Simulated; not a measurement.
# Tm2SO2, PBE: a self-consistent calculation at fixed positions

Program: an electronic-structure code (development build), plane waves with its own PAW datasets. The cell matches entry 8104155 of the Crystallography Open Database, at 1.032 times its volume per atom.

## Input

Lengths are in Å, energies in eV and positions fractional. Keys for the starting density, mixing and convergence are left out.

```yaml
crystal:
  lattice:
    - [3.78217743, 0.0, 0.0]
    - [-1.89108872, 3.27545862, 0.0]
    - [0.0, 0.0, 6.59127528]
  atoms:
    - { symbol: Tm, position: [0.3333, 0.6667, 0.2818], spin: 2.0 }
    - { symbol: Tm, position: [0.6667, 0.3333, 0.7182], spin: 2.0 }
    - { symbol: S, position: [0.0, 0.0, 0.0] }
    - { symbol: O, position: [0.3333, 0.6667, 0.629] }
    - { symbol: O, position: [0.6667, 0.3333, 0.371] }
kpoints:
  mp_grid: { grid: [6, 6, 3], shift: [0.0, 0.0, 0.0] }
magnetization:
  spin_polarized: true
scf:
  occupations: { method: gaussian, width: 0.1263 }
hamiltonian:
  pseudopotentials: { kind: paw }
  xc: pbe
basis:
  ecutwfc: 420
```

## Result

- Free energy: -27869.0254 eV per cell, -5573.8051 eV per atom (its zero depends on the PAW datasets)
- Energy extrapolated to zero smearing: -27868.9649 eV per cell
- Valence electrons: 64
- k-points at the start of the run: 56 (the crystal's symmetry wasn't imposed)
- Spin: collinear
- Total spin moment of the cell: about 4.0 μB

Electrons near each atom are the smooth valence density's integral over a sphere (radii in Å: Tm 1.40, S 1.32, O 0.95). The spheres may overlap, only waves up to 11 Å⁻¹ are summed, and the values aren't ionic charges. The spin moments are the program's own, from other spheres that don't overlap.

| Atom | Electrons | Spin moment, μB |
|---|---|---|
| Tm 1 | 20.88 | 1.79 |
| Tm 2 | 20.88 | 1.79 |
| S 3 | 5.39 | 0.14 |
| O 4 | 5.70 | 0.10 |
| O 5 | 5.70 | 0.10 |

Long-wave Fourier components of the smooth valence density, as its integral over the cell times exp(-iG·r), in electrons:

| h k l | d, Å | Re | Im |
|---|---|---|---|
| 0 0 1 | 6.591 | -11.0 | 0.00 |
| 0 0 2 | 3.296 | -27.7 | 0.00 |
| 1 -1 0 | 3.276 | -18.2 | 0.00 |
| 1 0 0 | 3.276 | -18.2 | 0.00 |
| 0 1 0 | 3.276 | -18.2 | 0.00 |
| 1 -1 1 | 2.933 | 29.4 | 0.00 |
| 1 -1 -1 | 2.933 | -11.8 | 0.00 |
| 1 0 1 | 2.933 | -11.8 | 0.00 |
| 1 0 -1 | 2.933 | 29.4 | 0.00 |
| 0 1 1 | 2.933 | 29.4 | 0.00 |
| 0 1 -1 | 2.933 | -11.8 | 0.00 |
| 1 -1 2 | 2.323 | 11.2 | -0.01 |
| 1 -1 -2 | 2.323 | 16.3 | 0.00 |
| 1 0 2 | 2.323 | 16.3 | 0.00 |

This state isn't known to be the ground state. An open f shell has many self-consistent states, and a run often ends in a higher one.
